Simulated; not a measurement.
# Ba2S6Sn, HSE06: a self-consistent calculation at fixed positions

Program: an electronic-structure code (development build), plane waves with its own PAW datasets. The cell is a crystal's, with a point defect. It was generated, and needn't be a real material.

## Input

Lengths are in Å, energies in eV and positions fractional. Keys for the starting density, mixing and convergence are left out.

```yaml
crystal:
  lattice:
    - [7.027219, 0.047306, 0.005344]
    - [-3.472641, 5.839373, -0.151695]
    - [0.004569, -0.147123, 5.945502]
  atoms:
    - { symbol: Ba, position: [0.677625, 0.338705, 0.262903] }
    - { symbol: Ba, position: [0.326444, 0.668292, 0.739904] }
    - { symbol: S, position: [0.175148, 0.830161, 0.261319] }
    - { symbol: S, position: [0.355803, 0.165828, 0.731687] }
    - { symbol: S, position: [0.179347, 0.341992, 0.273223] }
    - { symbol: S, position: [0.836844, 0.161522, 0.76478] }
    - { symbol: S, position: [0.667059, 0.822635, 0.232902] }
    - { symbol: S, position: [0.82683, 0.680297, 0.756717] }
    - { symbol: Sn, position: [0.005005, 0.993922, 0.995124] }
kpoints:
  mp_grid: { grid: [2, 2, 2], shift: [0, 0, 0] }
magnetization:
  spin_polarized: false
scf:
  occupations: { method: fermi_dirac, width: 0.1248 }
hamiltonian:
  pseudopotentials: { kind: paw }
  xc: hse06
basis:
  ecutwfc: 420
```

## Result

The hybrid ran on the mesh above. Its free energy and density were then corrected to a 3×3×3 mesh, by adding the change that a PBE run showed between the two meshes.

- Free energy: -23357.5783 eV per cell, -2595.2865 eV per atom (its zero depends on the PAW datasets)
- Valence electrons: 70
- k-points at the start of the run: 8
- Spin: not polarised

Electrons near each atom are the smooth valence density's integral over a sphere (radii in Å: Ba 1.40, S 1.32, Sn 1.40). The spheres may overlap, only waves up to 11 Å⁻¹ are summed, and the values aren't ionic charges.

| Atom | Electrons |
|---|---|
| Ba 1 | 7.27 |
| Ba 2 | 7.28 |
| S 3 | 5.11 |
| S 4 | 5.09 |
| S 5 | 5.09 |
| S 6 | 5.16 |
| S 7 | 5.15 |
| S 8 | 5.26 |
| Sn 9 | 12.38 |

Long-wave Fourier components of the smooth valence density, as its integral over the cell times exp(-iG·r), in electrons:

| h k l | d, Å | Re | Im |
|---|---|---|---|
| 1 0 0 | 6.063 | 9.00 | -0.12 |
| 1 -1 0 | 5.989 | 9.16 | -0.76 |
| 0 0 1 | 5.940 | 10.3 | 0.41 |
| 0 1 0 | 5.857 | 9.31 | 1.27 |
| 1 0 -1 | 4.295 | 8.18 | 1.47 |
| 0 1 -1 | 4.279 | 13.3 | -0.09 |
| 1 -1 1 | 4.277 | 7.94 | 0.36 |
| 1 0 1 | 4.192 | 12.6 | 1.72 |
| 1 -1 -1 | 4.161 | 12.7 | -0.15 |
| 0 1 1 | 4.070 | 8.31 | 2.65 |
| 2 -1 0 | 3.513 | 11.0 | 1.15 |
| 1 1 0 | 3.433 | 10.8 | 0.54 |
| 1 -2 0 | 3.393 | 10.6 | -1.79 |
| 2 0 0 | 3.031 | -3.86 | 0.31 |

This state isn't known to be the ground state.
